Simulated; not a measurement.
# Bi2O4Br2Sr2, BLYP: a self-consistent calculation at fixed positions

Program: an electronic-structure code (development build), plane waves with its own PAW datasets. The cell is a known structure type with other elements put in, at an estimated volume, with no exact symmetry. It was generated, and needn't be a real material.

## Input

Lengths are in Å, energies in eV and positions fractional. Keys for the starting density, mixing and convergence are left out.

```yaml
crystal:
  lattice:
    - [5.74719488, -0.0183292, 0.05168014]
    - [2.89397457, -6.23724156, -0.19345815]
    - [-0.05059081, -0.19309109, -5.66761539]
  atoms:
    - { symbol: Bi, position: [0.086299, 0.830201, 0.757115] }
    - { symbol: Bi, position: [0.915691, 0.164748, 0.23341] }
    - { symbol: O, position: [0.244136, 0.007054, 0.993338] }
    - { symbol: O, position: [0.75215, 0.998983, 0.494284] }
    - { symbol: O, position: [0.756002, 0.005447, 0.005407] }
    - { symbol: O, position: [0.246298, 0.989837, 0.500813] }
    - { symbol: Br, position: [0.740966, 0.520043, 0.752057] }
    - { symbol: Br, position: [0.252441, 0.483552, 0.24663] }
    - { symbol: Sr, position: [0.389386, 0.219699, 0.765233] }
    - { symbol: Sr, position: [0.600519, 0.794669, 0.262151] }
kpoints:
  mp_grid: { grid: [4, 3, 3], shift: [0.0, 0.5, 0.5] }
magnetization:
  spin_polarized: false
scf:
  occupations: { method: fermi_dirac }
  lower_state_search: "off"
hamiltonian:
  pseudopotentials: { kind: paw }
  xc: blyp
basis:
  ecutwfc: 420
```

## Result

- Free energy: -39840.1165 eV per cell, -3984.0116 eV per atom (its zero depends on the PAW datasets)
- Energy extrapolated to zero smearing: -39840.1165 eV per cell
- Valence electrons: 88
- k-points at the start of the run: 19
- Spin: not polarised

Electrons near each atom are the smooth valence density's integral over a sphere (radii in Å: Bi 1.40, O 0.95, Br 1.40, Sr 1.40). The spheres may overlap, only waves up to 11 Å⁻¹ are summed, and the values aren't ionic charges.

| Atom | Electrons |
|---|---|
| Bi 1 | 12.73 |
| Bi 2 | 12.78 |
| O 3 | 5.70 |
| O 4 | 5.67 |
| O 5 | 5.70 |
| O 6 | 5.67 |
| Br 7 | 6.13 |
| Br 8 | 6.13 |
| Sr 9 | 8.14 |
| Sr 10 | 8.16 |

Long-wave Fourier components of the smooth valence density, as the integral over the cell of the density times exp(-iG·r), in electrons:

| h k l | d, Å | Re | Im |
|---|---|---|---|
| 0 1 0 | 6.217 | 27.6 | 0.11 |
| 0 0 1 | 5.657 | 2.09 | -0.11 |
| 1 1 0 | 5.231 | 8.69 | 0.33 |
| 1 0 0 | 5.202 | 8.56 | -0.48 |
| 0 1 1 | 4.336 | -6.04 | -3.36 |
| 0 1 -1 | 4.047 | 6.94 | -1.41 |
| 1 0 -1 | 3.919 | -8.20 | -0.44 |
| 1 1 1 | 3.865 | -7.08 | 0.50 |
| 1 1 -1 | 3.817 | 9.08 | 0.25 |
| 1 0 1 | 3.745 | 10.8 | -0.35 |
| 1 2 0 | 3.373 | 6.68 | -0.25 |
| 1 -1 0 | 3.350 | 5.20 | 0.42 |
| 0 2 0 | 3.108 | 7.49 | 0.32 |
| 1 -1 -1 | 2.970 | -29.5 | -0.71 |

This state isn't known to be the ground state.
